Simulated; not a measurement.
# BSi2Ni6, a composed functional: a self-consistent calculation at fixed positions

Program: an electronic-structure code (development build), plane waves with its own PAW datasets. The cell matches entry 1511270 of the Crystallography Open Database, at 0.994 times its volume per atom.

## Input

Lengths are in Å, energies in eV and positions fractional. Keys for the starting density, mixing and convergence are left out.

```yaml
crystal:
  lattice:
    - [6.092403, 0.0, 0.0]
    - [-3.046201, 5.276181, 0.0]
    - [0.0, 0.0, 2.889026]
  atoms:
    - { symbol: B, position: [0.0, 0.0, 0.5] }
    - { symbol: Si, position: [0.3333, 0.6667, 0.0] }
    - { symbol: Si, position: [0.6667, 0.3333, 0.0] }
    - { symbol: Ni, position: [0.608, 0.0, 0.5] }
    - { symbol: Ni, position: [0.392, 0.392, 0.5] }
    - { symbol: Ni, position: [0.0, 0.608, 0.5] }
    - { symbol: Ni, position: [0.247, 0.0, 0.0] }
    - { symbol: Ni, position: [0.753, 0.753, 0.0] }
    - { symbol: Ni, position: [0.0, 0.247, 0.0] }
kpoints:
  mp_grid: { grid: [2, 2, 4], shift: [0, 0, 0] }
magnetization:
  spin_polarized: false
scf:
  occupations: { method: fermi_dirac }
hamiltonian:
  pseudopotentials: { kind: paw }
  xc:
    exchange: pbe
    correlation: pbe
    exx: [{ coeff: 0.202, omega: 0.588 }, { coeff: 0.096 }]
basis:
  ecutwfc: 420
```

## Result

The hybrid ran on the mesh above. Its free energy and density were then corrected to a 4×4×6 mesh, by adding the change that a PBE run showed between the two meshes.

- Free energy: -36461.6601 eV per cell, -4051.2956 eV per atom (its zero depends on the PAW datasets)
- Valence electrons: 119
- k-points at the start of the run: 9
- Spin: not polarised

Electrons near each atom are the smooth valence density's integral over a sphere (radii in Å: B 1.15, Si 1.40, Ni 1.38). The spheres may overlap, only waves up to 11 Å⁻¹ are summed, and the values aren't ionic charges.

| Atom | Electrons |
|---|---|
| B 1 | 2.97 |
| Si 2 | 3.95 |
| Si 3 | 3.95 |
| Ni 4 | 18.14 |
| Ni 5 | 18.14 |
| Ni 6 | 18.14 |
| Ni 7 | 18.28 |
| Ni 8 | 18.28 |
| Ni 9 | 18.28 |

Long-wave Fourier components of the smooth valence density, as its integral over the cell times exp(-iG·r), in electrons:

| h k l | d, Å | Re | Im |
|---|---|---|---|
| 0 1 0 | 5.276 | 7.51 | 0.00 |
| 1 0 0 | 5.276 | 7.51 | 0.00 |
| 1 -1 0 | 5.276 | 7.51 | 0.00 |
| 1 1 0 | 3.046 | -28.2 | 3.71 |
| 1 -2 0 | 3.046 | -28.2 | 3.71 |
| 2 -1 0 | 3.046 | -28.2 | -3.71 |
| 0 0 1 | 2.889 | 0.61 | 0.00 |
| 0 2 0 | 2.638 | 5.85 | 0.00 |
| 2 0 0 | 2.638 | 5.85 | 0.00 |
| 2 -2 0 | 2.638 | 5.85 | 0.00 |
| 0 1 1 | 2.534 | 18.3 | 0.00 |
| 0 1 -1 | 2.534 | 18.3 | 0.00 |
| 1 0 1 | 2.534 | 18.3 | 0.00 |
| 1 0 -1 | 2.534 | 18.3 | 0.00 |

This state isn't known to be the ground state.
